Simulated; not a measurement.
# SmCuGa3, PBE: a self-consistent calculation at fixed positions

Program: an electronic-structure code (development build), plane waves with its own PAW datasets. The cell is strained, with displaced atoms. It was generated, and needn't be a real material.

## Input

Lengths are in Å, energies in eV and positions fractional. Keys for the starting density, mixing and convergence are left out.

```yaml
crystal:
  lattice:
    - [-0.010058, 4.206414, -0.006384]
    - [4.210579, -0.010058, -0.106387]
    - [2.235768, 2.10631, -5.270216]
  atoms:
    - { symbol: Sm, position: [0.149613, 0.147218, 0.749105] }
    - { symbol: Cu, position: [0.544194, 0.542138, 0.931575] }
    - { symbol: Ga, position: [0.890922, 0.379675, 0.219056] }
    - { symbol: Ga, position: [0.422782, 0.939138, 0.191558] }
    - { symbol: Ga, position: [0.75408, 0.772664, 0.484104] }
kpoints:
  mp_grid: { grid: [5, 5, 4], shift: [0.0, 0.5, 0.0] }
magnetization:
  spin_polarized: false
scf:
  occupations: { method: fermi_dirac }
  lower_state_search: "off"
hamiltonian:
  pseudopotentials: { kind: paw }
  xc: pbe
basis:
  ecutwfc: 420
```

## Result

- Free energy: -26216.3012 eV per cell, -5243.2602 eV per atom (its zero depends on the PAW datasets)
- Energy extrapolated to zero smearing: -26215.8793 eV per cell
- Valence electrons: 74
- k-points at the start of the run: 51
- Spin: not polarised

Electrons near each atom are the smooth valence density's integral over a sphere (radii in Å: Sm 1.40, Cu 1.40, Ga 1.40). The spheres may overlap, only waves up to 11 Å⁻¹ are summed, and the values aren't ionic charges.

| Atom | Electrons |
|---|---|
| Sm 1 | 13.69 |
| Cu 2 | 18.83 |
| Ga 3 | 12.22 |
| Ga 4 | 12.22 |
| Ga 5 | 12.37 |

Long-wave Fourier components of the smooth valence density, as its integral over the cell times exp(-iG·r), in electrons:

| h k l | d, Å | Re | Im |
|---|---|---|---|
| 0 0 1 | 5.209 | 10.6 | -2.92 |
| 0 1 1 | 3.972 | -9.14 | -8.05 |
| 1 0 1 | 3.905 | -6.33 | -6.17 |
| 1 0 0 | 3.896 | -10.0 | 7.79 |
| 0 1 0 | 3.833 | -5.59 | 2.68 |
| 1 -1 0 | 2.982 | 14.0 | 0.45 |
| 1 1 1 | 2.967 | 14.0 | -2.27 |
| 0 1 2 | 2.748 | -17.1 | 7.19 |
| 1 0 2 | 2.682 | -18.7 | 7.51 |
| 1 0 -1 | 2.674 | -20.7 | -4.95 |
| 1 -1 -1 | 2.627 | -0.69 | -29.7 |
| 1 1 2 | 2.622 | 4.18 | 27.7 |
| 0 1 -1 | 2.613 | -14.1 | -2.63 |
| 0 0 2 | 2.604 | -4.29 | 3.12 |

This state isn't known to be the ground state.
